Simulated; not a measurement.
# Ge2GaCu2, PBE: a self-consistent calculation at fixed positions

Program: an electronic-structure code (development build), plane waves with its own PAW datasets. The cell is a known structure type with other elements put in, then strained and with its atoms displaced. It was generated, and needn't be a real material.

## Input

Lengths are in Å, energies in eV and positions fractional. Keys for the starting density, mixing and convergence are left out.

```yaml
crystal:
  lattice:
    - [-0.029874, 3.910906, 0.083828]
    - [3.808872, -0.029874, 0.023344]
    - [1.860358, 1.835873, -4.81434]
  atoms:
    - { symbol: Ge, position: [0.362709, 0.377614, 0.237924] }
    - { symbol: Ge, position: [0.617435, 0.665639, 0.757497] }
    - { symbol: Ga, position: [0.985375, 0.00054, 0.991305] }
    - { symbol: Cu, position: [0.754234, 0.254049, 0.48639] }
    - { symbol: Cu, position: [0.264147, 0.756878, 0.525593] }
kpoints:
  mp_grid: { grid: [5, 5, 4], shift: [0.5, 0.5, 0.0] }
magnetization:
  spin_polarized: false
scf:
  occupations: { method: fermi_dirac }
  lower_state_search: "off"
hamiltonian:
  pseudopotentials: { kind: paw }
  xc: pbe
basis:
  ecutwfc: 420
```

## Result

- Free energy: -25621.3878 eV per cell, -5124.2776 eV per atom (its zero depends on the PAW datasets)
- Energy extrapolated to zero smearing: -25621.3569 eV per cell
- Valence electrons: 79
- k-points at the start of the run: 51
- Spin: not polarised

Electrons near each atom are the smooth valence density's integral over a sphere (radii in Å: Ge 1.40, Ga 1.40, Cu 1.40). The spheres may overlap, only waves up to 11 Å⁻¹ are summed, and the values aren't ionic charges.

| Atom | Electrons |
|---|---|
| Ge 1 | 13.37 |
| Ge 2 | 13.61 |
| Ga 3 | 11.87 |
| Cu 4 | 19.07 |
| Cu 5 | 19.09 |

Long-wave Fourier components of the smooth valence density, as its integral over the cell times exp(-iG·r), in electrons:

| h k l | d, Å | Re | Im |
|---|---|---|---|
| 0 0 1 | 4.864 | -21.2 | 1.89 |
| 1 0 0 | 3.682 | -5.96 | 0.04 |
| 1 0 1 | 3.573 | -1.46 | -0.27 |
| 0 1 0 | 3.562 | -2.80 | 1.73 |
| 0 1 1 | 3.531 | -11.5 | 2.89 |
| 1 -1 0 | 2.749 | -1.41 | 5.10 |
| 1 1 1 | 2.706 | -0.82 | 3.70 |
| 1 0 -1 | 2.550 | 17.5 | 0.94 |
| 0 1 -1 | 2.485 | 23.7 | -2.38 |
| 0 1 2 | 2.454 | 23.3 | -0.83 |
| 1 0 2 | 2.444 | 10.9 | 3.50 |
| 0 0 2 | 2.432 | 16.3 | -1.52 |
| 1 -1 -1 | 2.416 | 36.4 | 1.17 |
| 1 1 0 | 2.405 | 31.3 | -1.51 |

This state isn't known to be the ground state.
